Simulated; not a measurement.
# Pr2Si3BRu4, PBE: a self-consistent calculation at fixed positions

Program: an electronic-structure code (development build), plane waves with its own PAW datasets. The cell is a crystal's, with a point defect. It was generated, and needn't be a real material.

## Input

Lengths are in Å, energies in eV and positions fractional. Keys for the starting density, mixing and convergence are left out.

```yaml
crystal:
  lattice:
    - [-1.879653, 1.966541, 4.715235]
    - [4.049829, 0.067232, 0.095969]
    - [2.014116, 6.503495, -4.916983]
  atoms:
    - { symbol: Pr, position: [0.984351, 0.984924, 0.996896] }
    - { symbol: Pr, position: [0.471507, 0.990186, 0.503464] }
    - { symbol: Si, position: [0.035631, 0.35641, 0.304619] }
    - { symbol: Si, position: [0.565351, 0.370185, 0.814717] }
    - { symbol: B, position: [0.438475, 0.620667, 0.181953] }
    - { symbol: Si, position: [0.932039, 0.615452, 0.693659] }
    - { symbol: Ru, position: [0.116047, 0.223837, 0.61773] }
    - { symbol: Ru, position: [0.613989, 0.250278, 0.109627] }
    - { symbol: Ru, position: [0.371611, 0.748476, 0.867339] }
    - { symbol: Ru, position: [0.857765, 0.741239, 0.372511] }
kpoints:
  mp_grid: { grid: [4, 5, 3], shift: [0.5, 0.5, 0.5] }
magnetization:
  spin_polarized: false
scf:
  occupations: { method: fermi_dirac }
  lower_state_search: "off"
hamiltonian:
  pseudopotentials: { kind: paw }
  xc: pbe
basis:
  ecutwfc: 420
```

## Result

- Free energy: -39452.6400 eV per cell, -3945.2640 eV per atom (its zero depends on the PAW datasets)
- Energy extrapolated to zero smearing: -39452.2490 eV per cell
- Valence electrons: 105
- k-points at the start of the run: 30
- Spin: not polarised

Electrons near each atom are the smooth valence density's integral over a sphere (radii in Å: Pr 1.40, Si 1.40, B 1.15, Ru 1.40). The spheres may overlap, only waves up to 11 Å⁻¹ are summed, and the values aren't ionic charges.

| Atom | Electrons |
|---|---|
| Pr 1 | 10.46 |
| Pr 2 | 10.46 |
| Si 3 | 3.92 |
| Si 4 | 4.13 |
| B 5 | 2.53 |
| Si 6 | 3.99 |
| Ru 7 | 15.43 |
| Ru 8 | 15.34 |
| Ru 9 | 15.45 |
| Ru 10 | 15.36 |

Long-wave Fourier components of the smooth valence density, as its integral over the cell times exp(-iG·r), in electrons:

| h k l | d, Å | Re | Im |
|---|---|---|---|
| 0 0 1 | 7.887 | 0.29 | 2.01 |
| 1 0 0 | 4.990 | -0.47 | 0.56 |
| 1 0 -1 | 4.805 | -34.4 | 2.19 |
| 0 0 2 | 3.944 | 11.7 | 0.14 |
| 1 0 1 | 3.803 | 8.94 | 1.70 |
| 0 1 0 | 3.794 | 10.8 | 1.01 |
| 1 -1 -1 | 3.666 | 7.34 | 1.16 |
| 0 1 1 | 3.647 | -1.30 | 1.38 |
| 1 0 -2 | 3.567 | 0.71 | 0.42 |
| 1 -1 0 | 3.500 | 1.62 | -1.84 |
| 0 1 -1 | 3.229 | -1.25 | -2.15 |
| 1 -1 -2 | 3.173 | 1.17 | -1.42 |
| 0 1 2 | 2.974 | -22.4 | -4.98 |
| 1 -1 1 | 2.874 | -22.5 | -1.56 |

This state isn't known to be the ground state.
